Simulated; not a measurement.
# Rb2Sc2S4, PBE: a self-consistent calculation at fixed positions

Program: an electronic-structure code (development build), plane waves with its own PAW datasets. The cell is strained, with displaced atoms. It was generated, and needn't be a real material.

## Input

Lengths are in Å, energies in eV and positions fractional. Keys for the starting density, mixing and convergence are left out.

```yaml
crystal:
  lattice:
    - [5.813071, 3.353152, 0.009477]
    - [-1.914698, 3.313328, -0.026748]
    - [0.024219, -2.255801, 7.639107]
  atoms:
    - { symbol: Rb, position: [0.996398, 0.990591, 0.996643] }
    - { symbol: Rb, position: [0.501298, 0.502356, 0.99112] }
    - { symbol: Sc, position: [0.250665, 0.756437, 0.504578] }
    - { symbol: Sc, position: [0.75259, 0.263038, 0.500066] }
    - { symbol: S, position: [0.12278, 0.3479, 0.691232] }
    - { symbol: S, position: [0.616885, 0.82911, 0.680734] }
    - { symbol: S, position: [0.384118, 0.149411, 0.313031] }
    - { symbol: S, position: [0.881582, 0.660689, 0.315089] }
kpoints:
  mp_grid: { grid: [3, 5, 3], shift: [0.5, 0.5, 0.5] }
magnetization:
  spin_polarized: false
scf:
  occupations: { method: fermi_dirac }
  lower_state_search: "off"
hamiltonian:
  pseudopotentials: { kind: paw }
  xc: pbe
basis:
  ecutwfc: 420
```

## Result

- Free energy: -14428.3201 eV per cell, -1803.5400 eV per atom (its zero depends on the PAW datasets)
- Energy extrapolated to zero smearing: -14428.3201 eV per cell
- Valence electrons: 64
- k-points at the start of the run: 23
- Spin: not polarised

Electrons near each atom are the smooth valence density's integral over a sphere (radii in Å: Rb 1.40, Sc 1.40, S 1.32). The spheres may overlap, only waves up to 11 Å⁻¹ are summed, and the values aren't ionic charges.

| Atom | Electrons |
|---|---|
| Rb 1 | 7.49 |
| Rb 2 | 7.49 |
| Sc 3 | 9.46 |
| Sc 4 | 9.48 |
| S 5 | 5.39 |
| S 6 | 5.40 |
| S 7 | 5.36 |
| S 8 | 5.38 |

Long-wave Fourier components of the smooth valence density, as its integral over the cell times exp(-iG·r), in electrons:

| h k l | d, Å | Re | Im |
|---|---|---|---|
| 0 0 1 | 7.627 | -12.7 | 0.85 |
| 1 0 0 | 6.643 | -0.08 | 0.14 |
| 1 0 -1 | 5.405 | -0.34 | 0.18 |
| 1 0 1 | 4.689 | 0.58 | -0.18 |
| 0 0 2 | 3.813 | 15.0 | 0.41 |
| 0 1 -1 | 3.724 | 0.51 | 0.78 |
| 0 1 0 | 3.699 | -0.47 | 0.79 |
| 1 0 -2 | 3.531 | 0.34 | 0.50 |
| 2 0 0 | 3.321 | -3.04 | 0.39 |
| 1 1 -1 | 3.293 | -2.14 | 0.71 |
| 1 -1 0 | 3.284 | -1.94 | -0.88 |
| 2 0 -1 | 3.217 | 10.8 | -0.10 |
| 1 -1 1 | 3.205 | 10.6 | 1.05 |
| 1 1 0 | 3.182 | 10.6 | -0.82 |

This state isn't known to be the ground state.
